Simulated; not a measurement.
# RuNb, PBE: a self-consistent calculation at fixed positions

Program: an electronic-structure code (development build), plane waves with its own PAW datasets. The cell matches entry 1523016 of the Crystallography Open Database, at 1.049 times its volume per atom.

## Input

Lengths are in Å, energies in eV and positions fractional. Keys for the starting density, mixing and convergence are left out.

```yaml
crystal:
  lattice:
    - [3.102356, 0.0, 0.0]
    - [0.0, 3.102356, 0.0]
    - [0.0, 0.0, 3.463095]
  atoms:
    - { symbol: Ru, position: [0.5, 0.5, 0.5] }
    - { symbol: Nb, position: [0.0, 0.0, 0.0] }
kpoints:
  mp_grid: { grid: [6, 6, 5], shift: [0.0, 0.0, 0.0] }
magnetization:
  spin_polarized: false
scf:
  occupations: { method: fermi_dirac, width: 0.0162 }
  lower_state_search: "off"
hamiltonian:
  pseudopotentials: { kind: paw }
  xc: pbe
basis:
  ecutwfc: 420
```

## Result

- Free energy: -10431.2632 eV per cell, -5215.6316 eV per atom (its zero depends on the PAW datasets)
- Energy extrapolated to zero smearing: -10431.2603 eV per cell
- Valence electrons: 29
- k-points at the start of the run: 30
- Spin: not polarised

Electrons near each atom are the smooth valence density's integral over a sphere (radii in Å: Ru 1.40, Nb 1.40). The spheres may overlap, only waves up to 11 Å⁻¹ are summed, and the values aren't ionic charges.

| Atom | Electrons |
|---|---|
| Ru 1 | 15.21 |
| Nb 2 | 11.35 |

Long-wave Fourier components of the smooth valence density, as its integral over the cell times exp(-iG·r), in electrons:

| h k l | d, Å | Re | Im |
|---|---|---|---|
| 0 0 1 | 3.463 | -3.05 | 0.00 |
| 0 1 0 | 3.102 | -2.96 | 0.00 |
| 1 0 0 | 3.102 | -2.96 | 0.00 |
| 0 1 1 | 2.311 | 11.9 | 0.00 |
| 0 1 -1 | 2.311 | 11.9 | 0.00 |
| 1 0 1 | 2.311 | 11.9 | 0.00 |
| 1 0 -1 | 2.311 | 11.9 | 0.00 |
| 1 1 0 | 2.194 | 11.0 | 0.00 |
| 1 -1 0 | 2.194 | 11.0 | 0.00 |
| 1 1 1 | 1.853 | -1.82 | 0.00 |
| 1 1 -1 | 1.853 | -1.82 | 0.00 |
| 1 -1 1 | 1.853 | -1.82 | 0.00 |
| 1 -1 -1 | 1.853 | -1.82 | 0.00 |
| 0 0 2 | 1.732 | 7.00 | 0.00 |

This state isn't known to be the ground state.
